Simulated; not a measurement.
# SiCs2F6, r2SCAN: a self-consistent calculation at fixed positions

Program: an electronic-structure code (development build), plane waves with its own PAW datasets. The cell is strained, with displaced atoms. It was generated, and needn't be a real material.

## Input

Lengths are in Å, energies in eV and positions fractional. Keys for the starting density, mixing and convergence are left out.

```yaml
crystal:
  lattice:
    - [0.002119, 4.463317, 4.445105]
    - [4.514592, -0.045621, 4.492844]
    - [4.497916, 4.494381, -0.028944]
  atoms:
    - { symbol: Si, position: [0.991485, 0.996377, 0.004071] }
    - { symbol: Cs, position: [0.252097, 0.258568, 0.231988] }
    - { symbol: Cs, position: [0.772858, 0.743292, 0.751026] }
    - { symbol: F, position: [0.73951, 0.230471, 0.186694] }
    - { symbol: F, position: [0.204058, 0.771656, 0.225185] }
    - { symbol: F, position: [0.21669, 0.752523, 0.804715] }
    - { symbol: F, position: [0.734425, 0.204719, 0.799801] }
    - { symbol: F, position: [0.20768, 0.210093, 0.800416] }
    - { symbol: F, position: [0.777603, 0.838387, 0.18837] }
kpoints:
  mp_grid: { grid: [4, 4, 4], shift: [0.0, 0.5, 0.5] }
magnetization:
  spin_polarized: false
scf:
  occupations: { method: fermi_dirac }
  lower_state_search: "off"
hamiltonian:
  pseudopotentials: { kind: paw }
  xc: r2scan
basis:
  ecutwfc: 500
```

## Result

- Free energy: -16879.3239 eV per cell, -1875.4804 eV per atom (its zero depends on the PAW datasets)
- Energy extrapolated to zero smearing: -16879.3239 eV per cell
- Valence electrons: 64
- k-points at the start of the run: 32
- Spin: not polarised

Electrons near each atom are the smooth valence density's integral over a sphere (radii in Å: Si 1.40, Cs 1.40, F 0.96). The spheres may overlap, only waves up to 11 Å⁻¹ are summed, and the values aren't ionic charges.

| Atom | Electrons |
|---|---|
| Si 1 | 4.43 |
| Cs 2 | 6.70 |
| Cs 3 | 6.69 |
| F 4 | 6.72 |
| F 5 | 6.69 |
| F 6 | 6.68 |
| F 7 | 6.68 |
| F 8 | 6.68 |
| F 9 | 6.81 |

Long-wave Fourier components of the smooth valence density, as the integral over the cell of the density times exp(-iG·r), in electrons:

| h k l | d, Å | Re | Im |
|---|---|---|---|
| 0 1 0 | 5.235 | 10.3 | -0.53 |
| 0 0 1 | 5.209 | 15.2 | 0.07 |
| 1 1 1 | 5.164 | 10.8 | 1.24 |
| 1 0 0 | 5.161 | 7.86 | 0.60 |
| 0 1 1 | 4.505 | 5.08 | -2.97 |
| 1 0 1 | 4.501 | 3.83 | 1.94 |
| 1 1 0 | 4.483 | 5.78 | 7.90 |
| 0 1 -1 | 3.204 | 0.24 | -0.06 |
| 1 -1 0 | 3.189 | -3.53 | -0.49 |
| 1 2 1 | 3.184 | -0.01 | 2.00 |
| 1 1 2 | 3.179 | 0.09 | -3.45 |
| 1 0 -1 | 3.171 | -1.35 | 1.04 |
| 2 1 1 | 3.150 | -2.73 | -0.70 |
| 1 -1 1 | 2.730 | -1.21 | 0.72 |

This state isn't known to be the ground state.
